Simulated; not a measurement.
# Cm2O4, LDA +U: a self-consistent calculation at fixed positions

Program: an electronic-structure code (development build), plane waves with its own PAW datasets. The cell is a known structure type with other elements put in, at an estimated volume. It was generated, and needn't be a real material.

## Input

Lengths are in Å, energies in eV and positions fractional. Keys for the starting density, mixing and convergence are left out.

```yaml
crystal:
  lattice:
    - [2.73012122, 2.73012122, 0.0]
    - [-2.73012122, 2.73012122, 0.0]
    - [0.0, 0.0, 5.46024244]
  atoms:
    - { symbol: Cm, position: [0.0, 0.0, 0.0], spin: 6.0 }
    - { symbol: Cm, position: [0.5, 0.5, 0.5], spin: 6.0 }
    - { symbol: O, position: [0.5, 0.0, 0.25] }
    - { symbol: O, position: [0.0, 0.5, 0.75] }
    - { symbol: O, position: [0.5, 0.0, 0.75] }
    - { symbol: O, position: [0.0, 0.5, 0.25] }
kpoints:
  mp_grid: { grid: [5, 5, 4], shift: [0.5, 0.5, 0.5] }
magnetization:
  spin_polarized: true
scf:
  occupations: { method: fermi_dirac }
hamiltonian:
  pseudopotentials: { kind: paw }
  xc: lda
  hubbard:
    projectors: all-electron-ortho-atomic
    sites: [{ species: Cm, l: f, u_eff: 5.84 }]
basis:
  ecutwfc: 420
```

## Result

- Free energy: -33788.9538 eV per cell, -5631.4923 eV per atom (its zero depends on the PAW datasets)
- Energy extrapolated to zero smearing: -33788.8871 eV per cell
- Valence electrons: 60
- k-points at the start of the run: 12
- Spin: collinear
- Total spin moment of the cell: about 12.0 μB

Electrons near each atom are the smooth valence density's integral over a sphere (radii in Å: Cm 1.40, O 0.95). The spheres may overlap, only waves up to 11 Å⁻¹ are summed, and the values aren't ionic charges. The spin moments are the program's own, from other spheres that don't overlap.

| Atom | Electrons | Spin moment, μB |
|---|---|---|
| Cm 1 | 15.45 | 6.25 |
| Cm 2 | 15.45 | 6.25 |
| O 3 | 5.61 | -0.38 |
| O 4 | 5.61 | -0.38 |
| O 5 | 5.61 | -0.38 |
| O 6 | 5.61 | -0.38 |

Long-wave Fourier components of the smooth valence density, as its integral over the cell times exp(-iG·r), in electrons:

| h k l | d, Å | Re | Im |
|---|---|---|---|
| 0 1 1 | 3.152 | 20.1 | 0.00 |
| 0 1 -1 | 3.152 | 20.1 | 0.00 |
| 1 0 1 | 3.152 | 20.1 | 0.00 |
| 1 0 -1 | 3.152 | 20.1 | 0.00 |
| 0 0 2 | 2.730 | 0.45 | 0.00 |
| 1 1 0 | 2.730 | 0.45 | 0.00 |
| 1 -1 0 | 2.730 | 0.45 | 0.00 |
| 0 2 0 | 1.931 | 21.5 | 0.00 |
| 1 1 2 | 1.931 | 21.5 | 0.00 |
| 1 1 -2 | 1.931 | 21.5 | 0.00 |
| 1 -1 2 | 1.931 | 21.5 | 0.00 |
| 1 -1 -2 | 1.931 | 21.5 | 0.00 |
| 2 0 0 | 1.931 | 21.5 | 0.00 |
| 0 1 3 | 1.646 | 7.05 | 0.00 |

This state isn't known to be the ground state. An open f shell has many self-consistent states, and a run often ends in a higher one.
